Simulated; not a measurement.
# Ta2As2, PBE: a self-consistent calculation at fixed positions

Program: an electronic-structure code (development build), plane waves with its own PAW datasets. The cell is a known structure type with other elements put in, then strained and with its atoms displaced. It was generated, and needn't be a real material.

## Input

Lengths are in Å, energies in eV and positions fractional. Keys for the starting density, mixing and convergence are left out.

```yaml
crystal:
  lattice:
    - [-0.011199, 3.417472, -0.002909]
    - [3.577054, -0.011199, -0.057561]
    - [1.881369, 1.708111, -6.165106]
  atoms:
    - { symbol: Ta, position: [0.983504, 0.030184, 0.994336] }
    - { symbol: Ta, position: [0.77597, 0.236166, 0.492322] }
    - { symbol: As, position: [0.51099, 0.489657, 0.998262] }
    - { symbol: As, position: [0.239937, 0.731615, 0.50052] }
kpoints:
  mp_grid: { grid: [6, 5, 3], shift: [0.5, 0.5, 0.5] }
magnetization:
  spin_polarized: false
scf:
  occupations: { method: methfessel_paxton, width: 0.2475 }
  lower_state_search: "off"
hamiltonian:
  pseudopotentials: { kind: paw }
  xc: pbe
basis:
  ecutwfc: 420
```

## Result

- Free energy: -29575.1194 eV per cell, -7393.7799 eV per atom (its zero depends on the PAW datasets)
- Energy extrapolated to zero smearing: -29575.1160 eV per cell
- Valence electrons: 56
- k-points at the start of the run: 45
- Spin: not polarised

Electrons near each atom are the smooth valence density's integral over a sphere (radii in Å: Ta 1.40, As 1.40). The spheres may overlap, only waves up to 11 Å⁻¹ are summed, and the values aren't ionic charges.

| Atom | Electrons |
|---|---|
| Ta 1 | 11.35 |
| Ta 2 | 11.32 |
| As 3 | 14.62 |
| As 4 | 14.59 |

Long-wave Fourier components of the smooth valence density, as its integral over the cell times exp(-iG·r), in electrons:

| h k l | d, Å | Re | Im |
|---|---|---|---|
| 0 0 1 | 6.133 | 0.01 | 0.05 |
| 0 1 1 | 3.463 | -3.18 | -5.39 |
| 0 1 0 | 3.404 | -4.07 | 1.16 |
| 1 0 1 | 3.294 | -4.96 | 5.08 |
| 1 0 0 | 3.291 | -1.51 | -1.93 |
| 0 0 2 | 3.066 | 33.8 | 1.27 |
| 0 1 2 | 2.735 | -3.62 | 2.12 |
| 0 1 -1 | 2.650 | -2.92 | -5.42 |
| 1 0 2 | 2.624 | -2.83 | -2.26 |
| 1 0 -1 | 2.620 | -5.44 | 4.91 |
| 1 -1 0 | 2.478 | -0.15 | 1.99 |
| 1 1 1 | 2.463 | 0.16 | -1.56 |
| 1 -1 -1 | 2.315 | 24.9 | -1.76 |
| 1 1 2 | 2.304 | 25.1 | 1.57 |

This state isn't known to be the ground state.
